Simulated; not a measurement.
# Mn4Pr2, a composed functional: a self-consistent calculation at fixed positions

Program: an electronic-structure code (development build), plane waves with its own PAW datasets. The cell is a known structure type with other elements put in, at an estimated volume. It was generated, and needn't be a real material.

## Input

Lengths are in Å, energies in eV and positions fractional. Keys for the starting density, mixing and convergence are left out.

```yaml
crystal:
  lattice:
    - [-2.244121, 3.381552, 3.928172]
    - [4.488242, 0.0, 0.0]
    - [2.244121, 3.381552, -3.928172]
  atoms:
    - { symbol: Mn, position: [0.216, 0.165, 0.886] }
    - { symbol: Mn, position: [0.614, 0.165, 0.284] }
    - { symbol: Mn, position: [0.784, 0.835, 0.114] }
    - { symbol: Mn, position: [0.386, 0.835, 0.716] }
    - { symbol: Pr, position: [0.788, 0.538, 0.712] }
    - { symbol: Pr, position: [0.212, 0.462, 0.288] }
kpoints:
  mp_grid: { grid: [2, 3, 2], shift: [0, 0, 0] }
magnetization:
  spin_polarized: false
scf:
  occupations: { method: fermi_dirac, width: 0.0979 }
hamiltonian:
  pseudopotentials: { kind: paw }
  xc: { exchange: pbesol, correlation: pbesol, exx: { coeff: 0.056 } }
basis:
  ecutwfc: 420
```

## Result

The hybrid ran on the mesh above. Its free energy and density were then corrected to a 4×5×4 mesh, by adding the change that a PBEsol run showed between the two meshes.

- Free energy: -29169.0525 eV per cell, -4861.5087 eV per atom (its zero depends on the PAW datasets)
- Valence electrons: 86
- k-points at the start of the run: 6
- Spin: not polarised

Electrons near each atom are the smooth valence density's integral over a sphere (radii in Å: Mn 1.40, Pr 1.40). The spheres may overlap, only waves up to 11 Å⁻¹ are summed, and the values aren't ionic charges.

| Atom | Electrons |
|---|---|
| Mn 1 | 14.37 |
| Mn 2 | 14.37 |
| Mn 3 | 14.37 |
| Mn 4 | 14.37 |
| Pr 5 | 10.44 |
| Pr 6 | 10.44 |

Long-wave Fourier components of the smooth valence density, as its integral over the cell times exp(-iG·r), in electrons:

| h k l | d, Å | Re | Im |
|---|---|---|---|
| 0 0 1 | 5.125 | 9.75 | 0.00 |
| 1 0 0 | 5.125 | -9.75 | 0.00 |
| 1 0 -1 | 3.928 | -9.41 | 0.00 |
| 0 1 0 | 3.897 | 9.53 | 0.00 |
| 1 -1 -1 | 3.897 | 9.53 | 0.00 |
| 1 0 1 | 3.382 | 22.8 | 0.00 |
| 1 -1 -2 | 2.708 | 15.0 | 0.00 |
| 0 1 -1 | 2.708 | 15.0 | 0.00 |
| 1 1 0 | 2.708 | -15.0 | 0.00 |
| 2 -1 -1 | 2.708 | -15.0 | 0.00 |
| 0 0 2 | 2.563 | -21.9 | 0.00 |
| 2 0 0 | 2.563 | -21.9 | 0.00 |
| 0 1 2 | 2.554 | 23.3 | 0.00 |
| 1 1 1 | 2.554 | 23.3 | 0.00 |

This state isn't known to be the ground state.
